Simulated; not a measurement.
# RbF3Co, a composed functional: a self-consistent calculation at fixed positions

Program: an electronic-structure code (development build), plane waves with its own PAW datasets. The cell is a known structure type with other elements put in, at an estimated volume. It was generated, and needn't be a real material.

## Input

Lengths are in Å, energies in eV and positions fractional. Keys for the starting density, mixing and convergence are left out.

```yaml
crystal:
  lattice:
    - [4.24799, 0.0, 0.0]
    - [0.0, 4.24799, 0.0]
    - [0.0, 0.0, 4.24799]
  atoms:
    - { symbol: Rb, position: [0.0, 0.0, 0.0] }
    - { symbol: F, position: [0.0, 0.5, 0.5] }
    - { symbol: F, position: [0.5, 0.0, 0.5] }
    - { symbol: F, position: [0.5, 0.5, 0.0] }
    - { symbol: Co, position: [0.5, 0.5, 0.5], spin: 3.0 }
kpoints:
  mp_grid: { grid: [4, 4, 4], shift: [0, 0, 0] }
magnetization:
  spin_polarized: true
scf:
  occupations: { method: fermi_dirac, width: 0.0548 }
hamiltonian:
  pseudopotentials: { kind: paw }
  xc:
    exchange: pbe
    correlation: pbe
    exx: { coeff: 0.135, omega: 0.181 }
basis:
  ecutwfc: 420
```

## Result

- Free energy: -10822.0878 eV per cell, -2164.4176 eV per atom (its zero depends on the PAW datasets)
- Energy extrapolated to zero smearing: -10822.0878 eV per cell
- Valence electrons: 47
- k-points at the start of the run: 10
- Spin: collinear
- Total spin moment of the cell: about 3.0 μB

Electrons near each atom are the smooth valence density's integral over a sphere (radii in Å: Rb 1.40, F 0.96, Co 1.39). The spheres may overlap, only waves up to 11 Å⁻¹ are summed, and the values aren't ionic charges. The spin moments are the program's own, from other spheres that don't overlap.

| Atom | Electrons | Spin moment, μB |
|---|---|---|
| Rb 1 | 7.49 | 0.00 |
| F 2 | 6.72 | 0.06 |
| F 3 | 6.72 | 0.06 |
| F 4 | 6.72 | 0.06 |
| Co 5 | 16.02 | 2.67 |

Long-wave Fourier components of the smooth valence density, as its integral over the cell times exp(-iG·r), in electrons:

| h k l | d, Å | Re | Im |
|---|---|---|---|
| 0 0 1 | 4.248 | -14.5 | 0.00 |
| 0 1 0 | 4.248 | -14.5 | 0.00 |
| 1 0 0 | 4.248 | -14.5 | 0.00 |
| 0 1 1 | 3.004 | 11.0 | 0.00 |
| 0 1 -1 | 3.004 | 11.0 | 0.00 |
| 1 0 1 | 3.004 | 11.0 | 0.00 |
| 1 0 -1 | 3.004 | 11.0 | 0.00 |
| 1 1 0 | 3.004 | 11.0 | 0.00 |
| 1 -1 0 | 3.004 | 11.0 | 0.00 |
| 1 1 1 | 2.453 | 6.45 | 0.00 |
| 1 1 -1 | 2.453 | 6.45 | 0.00 |
| 1 -1 1 | 2.453 | 6.45 | 0.00 |
| 1 -1 -1 | 2.453 | 6.42 | 0.00 |
| 0 0 2 | 2.124 | 25.1 | 0.00 |

This state isn't known to be the ground state.
